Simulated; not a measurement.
# BH3, r2SCAN: a self-consistent calculation at fixed positions

Program: an electronic-structure code (development build), plane waves with its own PAW datasets. The system is an isolated atom, molecule or cluster in a periodic box.

## Input

Lengths are in Å, energies in eV and positions fractional. Keys for the starting density, mixing and convergence are left out.

```yaml
crystal:
  lattice:
    - [10.752941, 0.0, 0.0]
    - [0.0, 9.594619, 0.0]
    - [0.0, 0.0, 10.586546]
  atoms:
    - { symbol: B, position: [0.504461303, 0.501816142, 0.51987057] }
    - { symbol: H, position: [0.410590155, 0.460159163, 0.55951241] }
    - { symbol: H, position: [0.509805788, 0.539840837, 0.417043644] }
    - { symbol: H, position: [0.589409845, 0.501056487, 0.582956356] }
kpoints:
  mp_grid: { grid: [1, 1, 1], shift: [0.0, 0.0, 0.0] }
magnetization:
  spin_polarized: false
scf:
  occupations: { method: gaussian, width: 0.167 }
  lower_state_search: "off"
hamiltonian:
  pseudopotentials: { kind: paw }
  xc: r2scan
basis:
  ecutwfc: 500
```

## Result

- Free energy: -203.3668 eV per cell, -50.8417 eV per atom (its zero depends on the PAW datasets)
- Energy extrapolated to zero smearing: -203.3668 eV per cell
- Valence electrons: 6
- k-points at the start of the run: 1
- Spin: not polarised

Electrons near each atom are the smooth valence density's integral over a sphere (radii in Å: B 1.15, H 0.66). The spheres may overlap, only waves up to 11 Å⁻¹ are summed, and the values aren't ionic charges.

| Atom | Electrons |
|---|---|
| B 1 | 3.28 |
| H 2 | 0.82 |
| H 3 | 0.84 |
| H 4 | 0.85 |

Long-wave Fourier components of the smooth valence density, as its integral over the cell times exp(-iG·r), in electrons:

| h k l | d, Å | Re | Im |
|---|---|---|---|
| 1 0 0 | 10.753 | -5.39 | 0.13 |
| 0 0 1 | 10.586 | -5.34 | 0.70 |
| 0 1 0 | 9.595 | -5.63 | 0.03 |
| 1 0 1 | 7.544 | 4.75 | -0.63 |
| 1 0 -1 | 7.544 | 4.86 | 0.45 |
| 1 1 0 | 7.159 | 4.89 | -0.21 |
| 1 -1 0 | 7.159 | 5.24 | -0.08 |
| 0 1 1 | 7.109 | 5.26 | -0.69 |
| 0 1 -1 | 7.109 | 4.78 | 0.65 |
| 1 1 1 | 5.930 | -4.52 | 0.62 |
| 1 1 -1 | 5.930 | -4.21 | -0.33 |
| 1 -1 1 | 5.930 | -4.41 | 0.60 |
| 1 -1 -1 | 5.930 | -4.95 | -0.52 |
| 2 0 0 | 5.377 | 3.89 | -0.23 |

This state isn't known to be the ground state.
